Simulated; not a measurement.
# Am2, PBE: a self-consistent calculation at fixed positions

Program: an electronic-structure code (development build), plane waves with its own PAW datasets. The cell is a known structure type with other elements put in, at an estimated volume. It was generated, and needn't be a real material.

## Input

Lengths are in Å, energies in eV and positions fractional. Keys for the starting density, mixing and convergence are left out.

```yaml
crystal:
  lattice:
    - [-2.086597, 2.086597, 1.721376]
    - [2.086597, -2.086597, 1.721376]
    - [4.173194, 4.173194, -3.442752]
  atoms:
    - { symbol: Am, position: [0.0, 0.0, 0.0], spin: 5.32, spin_axis: [0.0, 0.0, 1.0] }
    - { symbol: Am, position: [0.0, 0.0, 0.5], spin: 5.32, spin_axis: [0.86603, 0.0, 0.5] }
kpoints:
  mp_grid: { grid: [7, 7, 3], shift: [0.0, 0.0, 0.5] }
magnetization:
  noncollinear: true
  spin_orbit: false
scf:
  occupations: { method: cold, width: 0.1593 }
hamiltonian:
  pseudopotentials: { kind: paw }
  xc: pbe
basis:
  ecutwfc: 420
```

## Result

The moments were held by a constraint that the input above leaves out: spin_locking {"lock_directions": true}.

- Free energy: -31229.9306 eV per cell, -15614.9653 eV per atom (its zero depends on the PAW datasets)
- Energy extrapolated to zero smearing: -31229.9419 eV per cell
- Valence electrons: 34
- k-points at the start of the run: 44
- Spin: spinor wavefunctions
- Total spin moment of the cell: about (6.2, 0.0, 10.7) μB

Electrons near each atom are the smooth valence density's integral over a sphere (radii in Å: Am 1.40). The spheres may overlap, only waves up to 11 Å⁻¹ are summed, and the values aren't ionic charges. The spin moments are the program's own, under a smooth weight round each atom that overlaps its neighbours', so an atom can show some of a neighbour's spin and they needn't add up to the total.

| Atom | Electrons | Spin moment (x, y, z), μB |
|---|---|---|
| Am 1 | 14.51 | -0.01, 0.00, 5.77 |
| Am 2 | 14.51 | 5.01, 0.00, 2.88 |

Long-wave Fourier components of the smooth valence density, as the integral over the cell of the density times exp(-iG·r), in electrons:

| h k l | d, Å | Re | Im |
|---|---|---|---|
| 0 0 2 | 2.951 | 16.9 | 0.00 |
| 1 -1 0 | 2.951 | 16.9 | 0.00 |
| 0 1 0 | 2.656 | 14.9 | 0.00 |
| 0 1 -2 | 2.656 | 14.9 | 0.00 |
| 1 0 0 | 2.656 | 14.9 | 0.00 |
| 1 0 -2 | 2.656 | 14.9 | 0.00 |
| 1 -1 2 | 2.087 | 10.3 | 0.00 |
| 1 -1 -2 | 2.087 | 10.3 | 0.00 |
| 1 1 -2 | 1.721 | 6.61 | 0.00 |
| 0 1 2 | 1.641 | 5.72 | 0.00 |
| 0 1 -4 | 1.641 | 5.72 | 0.00 |
| 1 0 2 | 1.641 | 5.72 | 0.00 |
| 1 0 -4 | 1.641 | 5.72 | 0.00 |
| 1 -2 0 | 1.641 | 5.72 | 0.00 |

An open f shell has many self-consistent states, and a run often ends in a higher one.
